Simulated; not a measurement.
# Li4Rh4Ga4, a composed functional: a self-consistent calculation at fixed positions

Program: an electronic-structure code (development build), plane waves with its own PAW datasets. The cell is a known structure type with other elements put in, then strained and with its atoms displaced. It was generated, and needn't be a real material.

## Input

Lengths are in Å, energies in eV and positions fractional. Keys for the starting density, mixing and convergence are left out.

```yaml
crystal:
  lattice:
    - [0.197037, 4.873445, 3.375082]
    - [-0.274203, -5.116719, 3.739198]
    - [5.942446, 0.391028, -3.623165]
  atoms:
    - { symbol: Li, position: [0.496818, 0.494139, 0.001476] }
    - { symbol: Li, position: [0.012143, 0.518242, 0.51631] }
    - { symbol: Li, position: [0.990124, 0.502924, 0.990098] }
    - { symbol: Li, position: [0.017765, 0.007732, 0.506268] }
    - { symbol: Rh, position: [0.485148, 0.248153, 0.503935] }
    - { symbol: Rh, position: [0.249409, 0.991247, 0.000269] }
    - { symbol: Rh, position: [0.494797, 0.739627, 0.486136] }
    - { symbol: Rh, position: [0.771279, 0.003582, 0.001167] }
    - { symbol: Ga, position: [0.201258, 0.306989, 0.247605] }
    - { symbol: Ga, position: [0.548223, 0.940971, 0.23982] }
    - { symbol: Ga, position: [0.814633, 0.702882, 0.744684] }
    - { symbol: Ga, position: [0.437399, 0.053249, 0.744745] }
kpoints:
  mp_grid: { grid: [4, 4, 3], shift: [0.0, 0.0, 0.0] }
magnetization:
  spin_polarized: false
scf:
  occupations: { method: tetrahedron }
  lower_state_search: "off"
hamiltonian:
  pseudopotentials: { kind: paw }
  xc: { exchange: pbe, correlation: lyp }
basis:
  ecutwfc: 420
```

## Result

- Free energy: -41555.2204 eV per cell, -3462.9350 eV per atom (its zero depends on the PAW datasets)
- Valence electrons: 132
- k-points at the start of the run: 26
- Spin: not polarised

Electrons near each atom are the smooth valence density's integral over a sphere (radii in Å: Li 1.40, Rh 1.40, Ga 1.40). The spheres may overlap, only waves up to 11 Å⁻¹ are summed, and the values aren't ionic charges.

| Atom | Electrons |
|---|---|
| Li 1 | 2.65 |
| Li 2 | 2.72 |
| Li 3 | 2.51 |
| Li 4 | 2.60 |
| Rh 5 | 16.40 |
| Rh 6 | 16.54 |
| Rh 7 | 16.41 |
| Rh 8 | 16.51 |
| Ga 9 | 12.81 |
| Ga 10 | 12.56 |
| Ga 11 | 12.75 |
| Ga 12 | 12.53 |

Long-wave Fourier components of the smooth valence density, as its integral over the cell times exp(-iG·r), in electrons:

| h k l | d, Å | Re | Im |
|---|---|---|---|
| 0 0 1 | 5.884 | 0.21 | -0.56 |
| 0 1 -1 | 5.484 | 37.9 | -0.28 |
| 0 1 0 | 5.185 | 37.4 | 1.17 |
| 1 0 0 | 5.131 | -35.4 | -3.66 |
| 1 0 -1 | 4.982 | 38.5 | -0.67 |
| 1 -1 0 | 4.970 | 2.75 | -1.29 |
| 1 -1 1 | 3.981 | 27.1 | 0.70 |
| 1 -1 -1 | 3.636 | -28.2 | 1.10 |
| 1 1 -1 | 3.550 | 4.58 | 0.16 |
| 0 1 -2 | 3.389 | 9.24 | 1.58 |
| 1 0 1 | 3.271 | 8.97 | 3.96 |
| 0 1 1 | 3.180 | 9.56 | 0.59 |
| 1 0 -2 | 3.156 | -6.40 | -0.34 |
| 1 1 -2 | 3.063 | 36.1 | -3.08 |

This state isn't known to be the ground state.
